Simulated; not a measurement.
# Yb2Cl2O4H4, RPBE: a self-consistent calculation at fixed positions

Program: an electronic-structure code (development build), plane waves with its own PAW datasets. The cell is a slab in vacuum. It was generated, and needn't be a real material.

## Input

Lengths are in Å, energies in eV and positions fractional. Keys for the starting density, mixing and convergence are left out.

```yaml
crystal:
  lattice:
    - [6.682136, 0.0, 0.0]
    - [0.002175, -3.528758, 0.0]
    - [0.0, 0.0, 22.57654717]
  atoms:
    - { symbol: Yb, position: [0.967787, 0.263388, 0.51029199] }
    - { symbol: Yb, position: [0.627254, 0.772283, 0.6235031] }
    - { symbol: Cl, position: [0.294248, 0.76296, 0.49353678] }
    - { symbol: Cl, position: [0.571395, 0.255585, 0.3764969] }
    - { symbol: O, position: [0.810692, 0.743662, 0.46497293] }
    - { symbol: O, position: [0.055601, 0.237971, 0.40777096] }
    - { symbol: H, position: [0.661782, 0.767959, 0.47096823] }
    - { symbol: H, position: [0.203286, 0.251047, 0.40536527] }
    - { symbol: O, position: [0.950176, 0.777799, 0.57791221] }
    - { symbol: O, position: [0.647055, 0.273541, 0.55508222] }
    - { symbol: H, position: [0.06293, 0.786216, 0.60563751] }
    - { symbol: H, position: [0.544728, 0.269373, 0.52838262] }
kpoints:
  mp_grid: { grid: [3, 5, 1], shift: [0.5, 0.0, 0.0] }
magnetization:
  spin_polarized: false
scf:
  occupations: { method: fermi_dirac, width: 0.0246 }
  lower_state_search: "off"
hamiltonian:
  pseudopotentials: { kind: paw }
  xc: rpbe
efield:
  axis: 3
  dipole_correction: true
basis:
  ecutwfc: 420
```

## Result

- Free energy: -32124.5182 eV per cell, -2677.0432 eV per atom (its zero depends on the PAW datasets)
- Energy extrapolated to zero smearing: -32124.4935 eV per cell
- Valence electrons: 90
- k-points at the start of the run: 8
- Spin: not polarised

Electrons near each atom are the smooth valence density's integral over a sphere (radii in Å: Yb 1.40, Cl 1.28, O 0.95, H 0.66). The spheres may overlap, only waves up to 11 Å⁻¹ are summed, and the values aren't ionic charges.

| Atom | Electrons |
|---|---|
| Yb 1 | 22.05 |
| Yb 2 | 22.03 |
| Cl 3 | 6.23 |
| Cl 4 | 5.90 |
| O 5 | 5.76 |
| O 6 | 5.59 |
| H 7 | 0.96 |
| H 8 | 1.00 |
| O 9 | 5.86 |
| O 10 | 5.93 |
| H 11 | 1.04 |
| H 12 | 1.21 |

Long-wave Fourier components of the smooth valence density, as its integral over the cell times exp(-iG·r), in electrons:

| h k l | d, Å | Re | Im |
|---|---|---|---|
| 0 0 1 | 22.576 | -77.8 | 13.2 |
| 0 0 2 | 11.288 | 48.0 | -19.5 |
| 0 0 3 | 7.526 | -16.6 | 16.5 |
| 1 0 0 | 6.682 | 8.30 | 26.3 |
| 1 0 1 | 6.407 | -24.5 | -27.9 |
| 1 0 -1 | 6.407 | -0.62 | -13.8 |
| 1 0 2 | 5.750 | 39.7 | 17.5 |
| 1 0 -2 | 5.750 | 4.33 | -1.98 |
| 0 0 4 | 5.644 | -2.02 | -7.30 |
| 1 0 3 | 4.997 | -44.1 | -1.14 |
| 1 0 -3 | 4.997 | -14.6 | 11.6 |
| 0 0 5 | 4.515 | 2.89 | -1.97 |
| 1 0 4 | 4.312 | 34.4 | -12.6 |
| 1 0 -4 | 4.312 | 23.3 | -10.3 |

This state isn't known to be the ground state.
